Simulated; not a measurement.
# CuSmO2, PBE: a self-consistent calculation at fixed positions

Program: an electronic-structure code (development build), plane waves with its own PAW datasets. The cell is strained, with displaced atoms. It was generated, and needn't be a real material.

## Input

Lengths are in Å, energies in eV and positions fractional. Keys for the starting density, mixing and convergence are left out.

```yaml
crystal:
  lattice:
    - [1.871728, 3.241838, 0.038108]
    - [-1.693453, 3.13891, 0.011519]
    - [-0.018065, -2.082347, 5.766222]
  atoms:
    - { symbol: Cu, position: [0.018936, 0.016033, 0.009125], spin: 1, spin_axis: [-0.68247, -0.63117, 0.36859] }
    - { symbol: Sm, position: [0.461597, 0.575667, 0.516979], spin: 5, spin_axis: [0.60612, -0.56573, -0.55908] }
    - { symbol: O, position: [0.066587, 0.107572, 0.327291] }
    - { symbol: O, position: [0.899429, 0.88675, 0.679614] }
kpoints:
  mp_grid: { grid: [6, 6, 3], shift: [0.0, 0.0, 0.0] }
magnetization:
  noncollinear: true
  spin_orbit: false
scf:
  occupations: { method: fermi_dirac }
hamiltonian:
  pseudopotentials: { kind: paw }
  xc: pbe
basis:
  ecutwfc: 420
```

## Result

- Free energy: -16007.6870 eV per cell, -4001.9218 eV per atom (its zero depends on the PAW datasets)
- Energy extrapolated to zero smearing: -16007.6199 eV per cell
- Valence electrons: 47
- k-points at the start of the run: 56
- Spin: spinor wavefunctions
- Total spin moment of the cell: about (2.8, 4.0, -1.2) μB

Electrons near each atom are the smooth valence density's integral over a sphere (radii in Å: Cu 1.40, Sm 1.40, O 0.95). The spheres may overlap, only waves up to 11 Å⁻¹ are summed, and the values aren't ionic charges. The spin moments are the program's own, under a smooth weight round each atom that overlaps its neighbours', so an atom can show some of a neighbour's spin and they needn't add up to the total.

| Atom | Electrons | Spin moment (x, y, z), μB |
|---|---|---|
| Cu 1 | 18.76 | -0.03, -0.04, 0.01 |
| Sm 2 | 13.92 | 2.69, 3.88, -1.17 |
| O 3 | 5.71 | 0.03, 0.05, -0.01 |
| O 4 | 5.71 | 0.04, 0.06, -0.02 |

Long-wave Fourier components of the smooth valence density, as its integral over the cell times exp(-iG·r), in electrons:

| h k l | d, Å | Re | Im |
|---|---|---|---|
| 0 0 1 | 5.782 | -0.63 | 0.49 |
| 1 0 0 | 3.145 | 13.9 | -3.06 |
| 1 1 -1 | 3.126 | 11.9 | -0.31 |
| 1 1 0 | 3.005 | 25.8 | -4.79 |
| 0 1 0 | 2.988 | 13.6 | 2.65 |
| 1 0 -1 | 2.971 | 23.1 | 2.11 |
| 0 0 2 | 2.891 | 17.2 | -3.21 |
| 0 1 -1 | 2.870 | 23.9 | -3.52 |
| 1 0 1 | 2.592 | 13.9 | -1.95 |
| 1 1 -2 | 2.550 | 13.1 | -2.85 |
| 0 1 1 | 2.481 | 11.8 | -5.96 |
| 1 1 1 | 2.364 | -1.32 | -2.03 |
| 1 0 -2 | 2.324 | 0.19 | -3.93 |
| 0 1 -2 | 2.290 | -0.57 | 1.35 |

This state isn't known to be the ground state. An open f shell has many self-consistent states, and a run often ends in a higher one.
